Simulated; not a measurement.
# Ge2Ir2Ce2, r2SCAN: a self-consistent calculation at fixed positions

Program: an electronic-structure code (development build), plane waves with its own PAW datasets. The cell is a known structure type with other elements put in, then strained and with its atoms displaced. It was generated, and needn't be a real material.

## Input

Lengths are in Å, energies in eV and positions fractional. Keys for the starting density, mixing and convergence are left out.

```yaml
crystal:
  lattice:
    - [2.183124, 3.689196, -0.051292]
    - [-2.159274, 3.675426, -0.005883]
    - [-0.080794, -0.058733, 7.829132]
  atoms:
    - { symbol: Ge, position: [0.397196, 0.293826, 0.234198] }
    - { symbol: Ge, position: [0.669215, 0.609422, 0.720423] }
    - { symbol: Ir, position: [0.340473, 0.315577, 0.766614] }
    - { symbol: Ir, position: [0.678048, 0.685001, 0.266994] }
    - { symbol: Ce, position: [0.98679, 0.039494, 0.993545] }
    - { symbol: Ce, position: [0.997449, 0.02213, 0.51369] }
kpoints:
  mp_grid: { grid: [5, 5, 3], shift: [0.5, 0.0, 0.0] }
magnetization:
  spin_polarized: false
scf:
  occupations: { method: fermi_dirac }
  lower_state_search: standard
hamiltonian:
  pseudopotentials: { kind: paw }
  xc: r2scan
basis:
  ecutwfc: 500
```

## Result

- Free energy: -45687.0660 eV per cell, -7614.5110 eV per atom (its zero depends on the PAW datasets)
- Energy extrapolated to zero smearing: -45686.9272 eV per cell
- Valence electrons: 86
- k-points at the start of the run: 38
- Spin: not polarised

Electrons near each atom are the smooth valence density's integral over a sphere (radii in Å: Ge 1.40, Ir 1.40, Ce 1.40). The spheres may overlap, only waves up to 11 Å⁻¹ are summed, and the values aren't ionic charges.

| Atom | Electrons |
|---|---|
| Ge 1 | 13.39 |
| Ge 2 | 13.45 |
| Ir 3 | 16.18 |
| Ir 4 | 16.12 |
| Ce 5 | 9.31 |
| Ce 6 | 9.35 |

Long-wave Fourier components of the smooth valence density, as its integral over the cell times exp(-iG·r), in electrons:

| h k l | d, Å | Re | Im |
|---|---|---|---|
| 0 0 1 | 7.827 | -1.14 | 1.15 |
| 0 0 2 | 3.914 | -32.3 | -1.63 |
| 1 0 0 | 3.750 | -13.2 | 4.32 |
| 0 1 0 | 3.730 | -8.71 | -5.94 |
| 1 1 0 | 3.682 | -8.10 | -1.50 |
| 1 0 -1 | 3.416 | -4.30 | -6.89 |
| 0 1 1 | 3.380 | 5.26 | -9.41 |
| 0 1 -1 | 3.354 | -2.97 | -0.52 |
| 1 1 -1 | 3.351 | -2.06 | 0.84 |
| 1 0 1 | 3.349 | 4.13 | -1.14 |
| 1 1 1 | 3.312 | 2.24 | 8.08 |
| 1 0 -2 | 2.743 | 25.8 | -3.04 |
| 0 1 2 | 2.714 | 23.5 | 3.04 |
| 1 1 -2 | 2.702 | 24.2 | -0.37 |

This state isn't known to be the ground state.
